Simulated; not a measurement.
# MnNi2O6, PBEsol +U: a self-consistent calculation at fixed positions

Program: an electronic-structure code (development build), plane waves with its own PAW datasets. The cell is a known structure type with other elements put in, at an estimated volume. It was generated, and needn't be a real material.

## Input

Lengths are in Å, energies in eV and positions fractional. Keys for the starting density, mixing and convergence are left out.

```yaml
crystal:
  lattice:
    - [0.0, 3.466601, 0.0]
    - [4.554633, -1.7333, 0.0]
    - [2.552977, 0.0, -6.121076]
  atoms:
    - { symbol: Mn, position: [0.0, 0.0, 0.0], spin: -4.5 }
    - { symbol: Ni, position: [0.8094, 0.6188, 0.6476], spin: -2.0 }
    - { symbol: Ni, position: [0.1906, 0.3812, 0.3524], spin: 2.0 }
    - { symbol: O, position: [0.657, 0.314, 0.8841] }
    - { symbol: O, position: [0.343, 0.686, 0.1159] }
    - { symbol: O, position: [0.9656, 0.9312, 0.7116] }
    - { symbol: O, position: [0.0344, 0.0688, 0.2884] }
    - { symbol: O, position: [0.6939, 0.3878, 0.436] }
    - { symbol: O, position: [0.3061, 0.6122, 0.564] }
kpoints:
  mp_grid: { grid: [6, 4, 3], shift: [0.5, 0.0, 0.0] }
magnetization:
  spin_polarized: true
scf:
  occupations: { method: fermi_dirac }
hamiltonian:
  pseudopotentials: { kind: paw }
  xc: pbesol
  hubbard:
    projectors: all-electron-ortho-atomic
    sites:
      - { species: Mn, l: d, u_eff: 6.56 }
      - { species: Ni, l: d, u_eff: 1.83 }
      - { species: O, l: p, u_eff: 0.0 }
    v: [{ species: [Mn, O], l: [d, p], v: 1.45, r_cut: 2.465 }]
basis:
  ecutwfc: 420
```

## Result

- Free energy: -18828.8512 eV per cell, -2092.0946 eV per atom (its zero depends on the PAW datasets)
- Energy extrapolated to zero smearing: -18828.7659 eV per cell
- Valence electrons: 87
- k-points at the start of the run: 36
- Spin: collinear
- Total spin moment of the cell: about -3.0 μB

Electrons near each atom are the smooth valence density's integral over a sphere (radii in Å: Mn 1.40, Ni 1.38, O 0.95). The spheres may overlap, only waves up to 11 Å⁻¹ are summed, and the values aren't ionic charges. The spin moments are the program's own, from other spheres that don't overlap.

| Atom | Electrons | Spin moment, μB |
|---|---|---|
| Mn 1 | 14.11 | -3.80 |
| Ni 2 | 19.82 | 0.10 |
| Ni 3 | 19.82 | 0.10 |
| O 4 | 5.65 | 0.18 |
| O 5 | 5.65 | 0.18 |
| O 6 | 5.63 | 0.27 |
| O 7 | 5.63 | 0.27 |
| O 8 | 5.59 | 0.07 |
| O 9 | 5.59 | 0.07 |

Long-wave Fourier components of the smooth valence density, as its integral over the cell times exp(-iG·r), in electrons:

| h k l | d, Å | Re | Im |
|---|---|---|---|
| 0 0 1 | 6.121 | -11.0 | 0.00 |
| 0 1 1 | 4.329 | 10.3 | 0.00 |
| 0 1 0 | 4.204 | -12.7 | 0.00 |
| 1 -1 0 | 3.205 | 21.2 | 0.00 |
| 1 0 0 | 3.205 | 21.2 | 0.00 |
| 0 1 2 | 3.108 | 35.4 | 0.00 |
| 0 0 2 | 3.061 | 2.01 | 0.00 |
| 1 0 1 | 3.028 | -21.9 | 0.00 |
| 1 -1 -1 | 3.028 | -21.9 | 0.00 |
| 0 1 -1 | 2.972 | 38.2 | 0.00 |
| 1 -1 1 | 2.682 | 23.4 | 0.00 |
| 1 0 -1 | 2.682 | 23.4 | 0.00 |
| 1 -1 -2 | 2.396 | 8.62 | 0.00 |
| 1 0 2 | 2.396 | 8.62 | 0.00 |

This state isn't known to be the ground state.
